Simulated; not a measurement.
# Rh8Sn4V4, r2SCAN: a self-consistent calculation at fixed positions

Program: an electronic-structure code (development build), plane waves with its own PAW datasets. The cell is a slab in vacuum. It was generated, and needn't be a real material.

## Input

Lengths are in Å, energies in eV and positions fractional. Keys for the starting density, mixing and convergence are left out.

```yaml
crystal:
  lattice:
    - [5.723977, 0.0, 0.0]
    - [-0.030504, 7.15482, 0.0]
    - [0.0, 0.0, 14.250892]
  atoms:
    - { symbol: Rh, position: [0.505652, 0.011755, 0.34303] }
    - { symbol: Rh, position: [0.516683, 0.503683, 0.344833] }
    - { symbol: Rh, position: [0.00194, 0.999667, 0.154258] }
    - { symbol: Rh, position: [0.011473, 0.493494, 0.148223] }
    - { symbol: Sn, position: [0.242259, 0.255354, 0.050118] }
    - { symbol: Sn, position: [0.762759, 0.744165, 0.049768] }
    - { symbol: Sn, position: [0.76315, 0.250206, 0.246346] }
    - { symbol: Sn, position: [0.25093, 0.762378, 0.243449] }
    - { symbol: V, position: [0.251339, 0.755964, 0.049171] }
    - { symbol: V, position: [0.767468, 0.254619, 0.052225] }
    - { symbol: V, position: [0.763401, 0.754523, 0.251207] }
    - { symbol: V, position: [0.247135, 0.249106, 0.245304] }
    - { symbol: Rh, position: [0.996825, 0.001208, 0.348414] }
    - { symbol: Rh, position: [0.487338, 0.505846, 0.146] }
    - { symbol: Rh, position: [0.502215, 0.006978, 0.147284] }
    - { symbol: Rh, position: [0.998131, 0.503648, 0.351451] }
kpoints:
  mp_grid: { grid: [3, 3, 1], shift: [0.0, 0.5, 0.0] }
magnetization:
  spin_polarized: false
scf:
  occupations: { method: gaussian, width: 0.0867 }
  lower_state_search: "off"
hamiltonian:
  pseudopotentials: { kind: paw }
  xc: r2scan
basis:
  ecutwfc: 500
```

## Result

- Free energy: -87139.1409 eV per cell, -5446.1963 eV per atom (its zero depends on the PAW datasets)
- Energy extrapolated to zero smearing: -87139.0939 eV per cell
- Valence electrons: 244
- k-points at the start of the run: 5
- Spin: not polarised

Electrons near each atom are the smooth valence density's integral over a sphere (radii in Å: Rh 1.40, Sn 1.40, V 1.40). The spheres may overlap, only waves up to 11 Å⁻¹ are summed, and the values aren't ionic charges.

| Atom | Electrons |
|---|---|
| Rh 1 | 16.19 |
| Rh 2 | 16.13 |
| Rh 3 | 16.61 |
| Rh 4 | 16.58 |
| Sn 5 | 12.48 |
| Sn 6 | 12.40 |
| Sn 7 | 12.66 |
| Sn 8 | 12.62 |
| V 9 | 11.94 |
| V 10 | 11.96 |
| V 11 | 12.19 |
| V 12 | 12.23 |
| Rh 13 | 16.20 |
| Rh 14 | 16.48 |
| Rh 15 | 16.49 |
| Rh 16 | 16.11 |

Long-wave Fourier components of the smooth valence density, as its integral over the cell times exp(-iG·r), in electrons:

| h k l | d, Å | Re | Im |
|---|---|---|---|
| 0 0 1 | 14.251 | 52.4 | -177 |
| 0 1 0 | 7.155 | 0.54 | -1.32 |
| 0 0 2 | 7.125 | -49.4 | -32.0 |
| 0 1 1 | 6.394 | -2.14 | -1.99 |
| 0 1 -1 | 6.394 | 0.47 | 1.47 |
| 1 0 0 | 5.724 | 4.82 | 0.16 |
| 1 0 1 | 5.311 | 1.28 | -6.24 |
| 1 0 -1 | 5.311 | 0.49 | -0.71 |
| 0 1 2 | 5.049 | -4.79 | 1.18 |
| 0 1 -2 | 5.049 | -2.90 | 0.33 |
| 0 0 3 | 4.750 | 23.6 | -24.6 |
| 1 -1 0 | 4.479 | 0.21 | 0.63 |
| 1 0 2 | 4.462 | -4.63 | -0.75 |
| 1 0 -2 | 4.462 | 5.57 | -0.33 |

This state isn't known to be the ground state.
